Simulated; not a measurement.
# O6Cr2, a composed functional: a self-consistent calculation at fixed positions

Program: an electronic-structure code (development build), plane waves with its own PAW datasets. The cell is strained, with displaced atoms. It was generated, and needn't be a real material.

## Input

Lengths are in Å, energies in eV and positions fractional. Keys for the starting density, mixing and convergence are left out.

```yaml
crystal:
  lattice:
    - [2.44747654, 4.33071765, -0.03965658]
    - [2.40509166, -4.30699658, 0.09854092]
    - [-0.07061448, 0.09275076, -5.84093746]
  atoms:
    - { symbol: O, position: [0.15449394, 0.46120135, 0.74640257] }
    - { symbol: O, position: [0.47179975, 0.14825004, 0.25383462] }
    - { symbol: Cr, position: [0.92643721, 0.1034793, 0.76095859] }
    - { symbol: Cr, position: [0.09508473, 0.87572528, 0.22720947] }
    - { symbol: O, position: [0.86621371, 0.87908598, 0.99797808] }
    - { symbol: O, position: [0.88209775, 0.89137413, 0.51637822] }
    - { symbol: O, position: [0.64682788, 0.21513094, 0.74838103] }
    - { symbol: O, position: [0.20962788, 0.66621173, 0.26197102] }
kpoints:
  mp_grid: { grid: [4, 4, 3], shift: [0.5, 0.0, 0.5] }
magnetization:
  spin_polarized: false
scf:
  occupations: { method: fermi_dirac }
  lower_state_search: "off"
hamiltonian:
  pseudopotentials: { kind: paw }
  xc: { exchange: r2scan, correlation: pbesol }
basis:
  ecutwfc: 500
```

## Result

- Free energy: -10184.9842 eV per cell, -1273.1230 eV per atom (its zero depends on the PAW datasets)
- Energy extrapolated to zero smearing: -10184.9763 eV per cell
- Valence electrons: 64
- k-points at the start of the run: 24
- Spin: not polarised

Electrons near each atom are the smooth valence density's integral over a sphere (radii in Å: O 0.95, Cr 1.40). The spheres may overlap, only waves up to 11 Å⁻¹ are summed, and the values aren't ionic charges.

| Atom | Electrons |
|---|---|
| O 1 | 5.77 |
| O 2 | 5.60 |
| Cr 3 | 16.45 |
| Cr 4 | 16.40 |
| O 5 | 5.79 |
| O 6 | 5.71 |
| O 7 | 5.52 |
| O 8 | 5.96 |

Long-wave Fourier components of the smooth valence density, as its integral over the cell times exp(-iG·r), in electrons:

| h k l | d, Å | Re | Im |
|---|---|---|---|
| 0 0 1 | 5.837 | 1.79 | 0.91 |
| 1 -1 0 | 4.317 | 3.47 | -0.76 |
| 1 0 0 | 4.248 | 21.9 | 0.18 |
| 0 1 0 | 4.211 | 20.7 | 1.85 |
| 1 -1 1 | 3.525 | -23.1 | 2.96 |
| 0 1 -1 | 3.476 | -17.1 | 3.53 |
| 1 0 -1 | 3.444 | 17.1 | -4.19 |
| 1 0 1 | 3.426 | -14.2 | 4.77 |
| 1 -1 -1 | 3.419 | 24.9 | -4.40 |
| 0 1 1 | 3.357 | 19.8 | -2.03 |
| 0 0 2 | 2.919 | -26.1 | -1.56 |
| 2 -1 0 | 2.487 | 8.37 | 15.2 |
| 1 -2 0 | 2.464 | 5.54 | -11.5 |
| 1 -1 2 | 2.455 | 9.80 | 0.22 |

This state isn't known to be the ground state.
